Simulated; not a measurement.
# Ta2K4S8H2, r2SCAN: a self-consistent calculation at fixed positions

Program: an electronic-structure code (development build), plane waves with its own PAW datasets. The cell is a known structure type with other elements put in, at an estimated volume. It was generated, and needn't be a real material.

## Input

Lengths are in Å, energies in eV and positions fractional. Keys for the starting density, mixing and convergence are left out.

```yaml
crystal:
  lattice:
    - [-5.773125, 0.0, 0.0]
    - [2.886563, 0.0, 11.024829]
    - [2.886563, 6.425024, 0.0]
  atoms:
    - { symbol: Ta, position: [0.375, 0.75, 0.75] }
    - { symbol: Ta, position: [0.625, 0.25, 0.25] }
    - { symbol: K, position: [0.5559, 0.1118, 0.75] }
    - { symbol: K, position: [0.1941, 0.3882, 0.75] }
    - { symbol: K, position: [0.4441, 0.8882, 0.25] }
    - { symbol: K, position: [0.8059, 0.6118, 0.25] }
    - { symbol: S, position: [0.2528, 0.1334, 0.0434] }
    - { symbol: S, position: [0.8806, 0.1334, 0.4566] }
    - { symbol: S, position: [0.576, 0.3666, 0.4566] }
    - { symbol: S, position: [0.7906, 0.3666, 0.0434] }
    - { symbol: S, position: [0.7472, 0.8666, 0.9566] }
    - { symbol: S, position: [0.1194, 0.8666, 0.5434] }
    - { symbol: S, position: [0.424, 0.6334, 0.5434] }
    - { symbol: S, position: [0.2094, 0.6334, 0.9566] }
    - { symbol: H, position: [0.875, 0.75, 0.75] }
    - { symbol: H, position: [0.125, 0.25, 0.25] }
kpoints:
  mp_grid: { grid: [4, 2, 3], shift: [0.5, 0.0, 0.5] }
magnetization:
  spin_polarized: false
scf:
  occupations: { method: fermi_dirac, width: 0.0658 }
  lower_state_search: "off"
hamiltonian:
  pseudopotentials: { kind: paw }
  xc: r2scan
basis:
  ecutwfc: 500
```

## Result

- Free energy: -33350.1305 eV per cell, -2084.3832 eV per atom (its zero depends on the PAW datasets)
- Energy extrapolated to zero smearing: -33350.1305 eV per cell
- Valence electrons: 112
- k-points at the start of the run: 12
- Spin: not polarised

Electrons near each atom are the smooth valence density's integral over a sphere (radii in Å: Ta 1.40, K 1.40, S 1.32, H 0.66). The spheres may overlap, only waves up to 11 Å⁻¹ are summed, and the values aren't ionic charges.

| Atom | Electrons |
|---|---|
| Ta 1 | 11.77 |
| Ta 2 | 11.77 |
| K 3 | 7.82 |
| K 4 | 7.82 |
| K 5 | 7.82 |
| K 6 | 7.82 |
| S 7 | 5.43 |
| S 8 | 5.43 |
| S 9 | 5.43 |
| S 10 | 5.43 |
| S 11 | 5.43 |
| S 12 | 5.43 |
| S 13 | 5.43 |
| S 14 | 5.43 |
| H 15 | 0.35 |
| H 16 | 0.35 |

Long-wave Fourier components of the smooth valence density, as its integral over the cell times exp(-iG·r), in electrons:

| h k l | d, Å | Re | Im |
|---|---|---|---|
| 0 1 1 | 5.551 | -11.2 | 0.00 |
| 0 1 -1 | 5.551 | 11.2 | 0.00 |
| 0 2 0 | 5.512 | -21.4 | 0.00 |
| 1 0 0 | 5.122 | -20.5 | 0.00 |
| 1 0 -1 | 5.122 | -20.5 | 0.00 |
| 1 -1 0 | 5.122 | -20.5 | 0.00 |
| 1 -1 -1 | 5.122 | 20.5 | 0.00 |
| 1 1 0 | 4.281 | 8.31 | 0.00 |
| 1 1 -1 | 4.281 | -8.31 | 0.00 |
| 1 -2 0 | 4.281 | 8.31 | 0.00 |
| 1 -2 -1 | 4.281 | 8.31 | 0.00 |
| 1 -1 -2 | 3.399 | 20.6 | 0.00 |
| 1 0 -2 | 3.399 | 20.6 | 0.00 |
| 1 0 1 | 3.399 | 20.6 | 0.00 |

This state isn't known to be the ground state.
